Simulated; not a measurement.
# Zr2Br4, PBE: a self-consistent calculation at fixed positions

Program: an electronic-structure code (development build), plane waves with its own PAW datasets. The cell is a known structure type with other elements put in, at an estimated volume. It was generated, and needn't be a real material.

## Input

Lengths are in Å, energies in eV and positions fractional. Keys for the starting density, mixing and convergence are left out.

```yaml
crystal:
  lattice:
    - [0.0, 4.538923, 4.538923]
    - [4.538923, 0.0, 4.538923]
    - [4.538923, 4.538923, 0.0]
  atoms:
    - { symbol: Zr, position: [0.0, 0.0, 0.0] }
    - { symbol: Zr, position: [0.25, 0.25, 0.25] }
    - { symbol: Br, position: [0.625, 0.625, 0.625] }
    - { symbol: Br, position: [0.125, 0.625, 0.625] }
    - { symbol: Br, position: [0.625, 0.625, 0.125] }
    - { symbol: Br, position: [0.625, 0.125, 0.625] }
kpoints:
  mp_grid: { grid: [4, 4, 4], shift: [0.0, 0.0, 0.0] }
magnetization:
  spin_polarized: false
scf:
  occupations: { method: methfessel_paxton, width: 0.2124 }
  lower_state_search: "off"
hamiltonian:
  pseudopotentials: { kind: paw }
  xc: pbe
basis:
  ecutwfc: 420
```

## Result

- Free energy: -19495.4452 eV per cell, -3249.2409 eV per atom (its zero depends on the PAW datasets)
- Energy extrapolated to zero smearing: -19495.4287 eV per cell
- Valence electrons: 52
- k-points at the start of the run: 8
- Spin: not polarised

Electrons near each atom are the smooth valence density's integral over a sphere (radii in Å: Zr 1.40, Br 1.40). The spheres may overlap, only waves up to 11 Å⁻¹ are summed, and the values aren't ionic charges.

| Atom | Electrons |
|---|---|
| Zr 1 | 9.55 |
| Zr 2 | 9.55 |
| Br 3 | 5.93 |
| Br 4 | 5.93 |
| Br 5 | 5.93 |
| Br 6 | 5.93 |

Long-wave Fourier components of the smooth valence density, as its integral over the cell times exp(-iG·r), in electrons:

| h k l | d, Å | Re | Im |
|---|---|---|---|
| 0 0 1 | 5.241 | 1.44 | -1.44 |
| 0 1 0 | 5.241 | 1.44 | -1.44 |
| 1 0 0 | 5.241 | 1.44 | -1.44 |
| 1 1 1 | 5.241 | 1.44 | 1.44 |
| 0 1 -1 | 3.209 | 12.5 | 0.00 |
| 1 0 -1 | 3.209 | 12.5 | 0.00 |
| 1 1 2 | 3.209 | 12.5 | 0.00 |
| 1 2 1 | 3.209 | 12.5 | 0.00 |
| 1 -1 0 | 3.209 | 12.5 | 0.00 |
| 2 1 1 | 3.209 | 12.5 | 0.00 |
| 0 1 2 | 2.737 | 8.49 | 8.49 |
| 0 2 1 | 2.737 | 8.49 | 8.49 |
| 1 0 2 | 2.737 | 8.49 | 8.49 |
| 1 1 -1 | 2.737 | 8.49 | -8.49 |

This state isn't known to be the ground state.
